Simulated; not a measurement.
# O4Cl2Cd2Bi2, r2SCAN: a self-consistent calculation at fixed positions

Program: an electronic-structure code (development build), plane waves with its own PAW datasets. The cell is a known structure type with other elements put in, at an estimated volume, with no exact symmetry. It was generated, and needn't be a real material.

## Input

Lengths are in Å, energies in eV and positions fractional. Keys for the starting density, mixing and convergence are left out.

```yaml
crystal:
  lattice:
    - [7.70718386, 0.01240449, 0.00998645]
    - [0.00676771, 4.21142169, -0.00363451]
    - [-1.22230083, -0.00719144, 6.04082017]
  atoms:
    - { symbol: O, position: [0.861314, 0.2504, 0.501062] }
    - { symbol: O, position: [0.130056, 0.761535, 0.494263] }
    - { symbol: O, position: [0.42066, 0.293077, 0.570446] }
    - { symbol: O, position: [0.607376, 0.735768, 0.440473] }
    - { symbol: Cl, position: [0.822346, 0.727754, 0.03162] }
    - { symbol: Cl, position: [0.147421, 0.27706, 0.939147] }
    - { symbol: Cd, position: [0.908308, 0.701867, 0.661431] }
    - { symbol: Cd, position: [0.074858, 0.270062, 0.319736] }
    - { symbol: Bi, position: [0.595758, 0.220139, 0.304996] }
    - { symbol: Bi, position: [0.401938, 0.757546, 0.690196] }
kpoints:
  mp_grid: { grid: [3, 4, 3], shift: [0.5, 0.0, 0.0] }
magnetization:
  spin_polarized: false
scf:
  occupations: { method: fermi_dirac }
  lower_state_search: "off"
hamiltonian:
  pseudopotentials: { kind: paw }
  xc: r2scan
basis:
  ecutwfc: 500
```

## Result

- Free energy: -45802.2876 eV per cell, -4580.2288 eV per atom (its zero depends on the PAW datasets)
- Energy extrapolated to zero smearing: -45802.2876 eV per cell
- Valence electrons: 108
- k-points at the start of the run: 19
- Spin: not polarised

Electrons near each atom are the smooth valence density's integral over a sphere (radii in Å: O 0.95, Cl 1.28, Cd 1.40, Bi 1.40). The spheres may overlap, only waves up to 11 Å⁻¹ are summed, and the values aren't ionic charges.

| Atom | Electrons |
|---|---|
| O 1 | 5.68 |
| O 2 | 5.64 |
| O 3 | 5.68 |
| O 4 | 5.66 |
| Cl 5 | 6.24 |
| Cl 6 | 6.23 |
| Cd 7 | 18.70 |
| Cd 8 | 18.60 |
| Bi 9 | 12.69 |
| Bi 10 | 12.68 |

Long-wave Fourier components of the smooth valence density, as its integral over the cell times exp(-iG·r), in electrons:

| h k l | d, Å | Re | Im |
|---|---|---|---|
| 1 0 0 | 7.556 | 15.2 | 3.25 |
| 0 0 1 | 6.042 | -35.9 | 0.13 |
| 1 0 -1 | 5.251 | -3.09 | -0.37 |
| 1 0 1 | 4.322 | 0.45 | -2.86 |
| 0 1 0 | 4.211 | -7.39 | -0.24 |
| 2 0 0 | 3.778 | 20.4 | 0.14 |
| 1 1 0 | 3.683 | -15.7 | -2.17 |
| 1 -1 0 | 3.674 | 3.24 | 0.70 |
| 2 0 -1 | 3.531 | 24.8 | 0.17 |
| 0 1 -1 | 3.458 | 37.5 | 2.15 |
| 0 1 1 | 3.452 | -32.7 | -5.25 |
| 1 1 -1 | 3.291 | 2.01 | 0.51 |
| 1 -1 -1 | 3.280 | -6.45 | 1.57 |
| 0 0 2 | 3.021 | -5.38 | -1.17 |

This state isn't known to be the ground state.
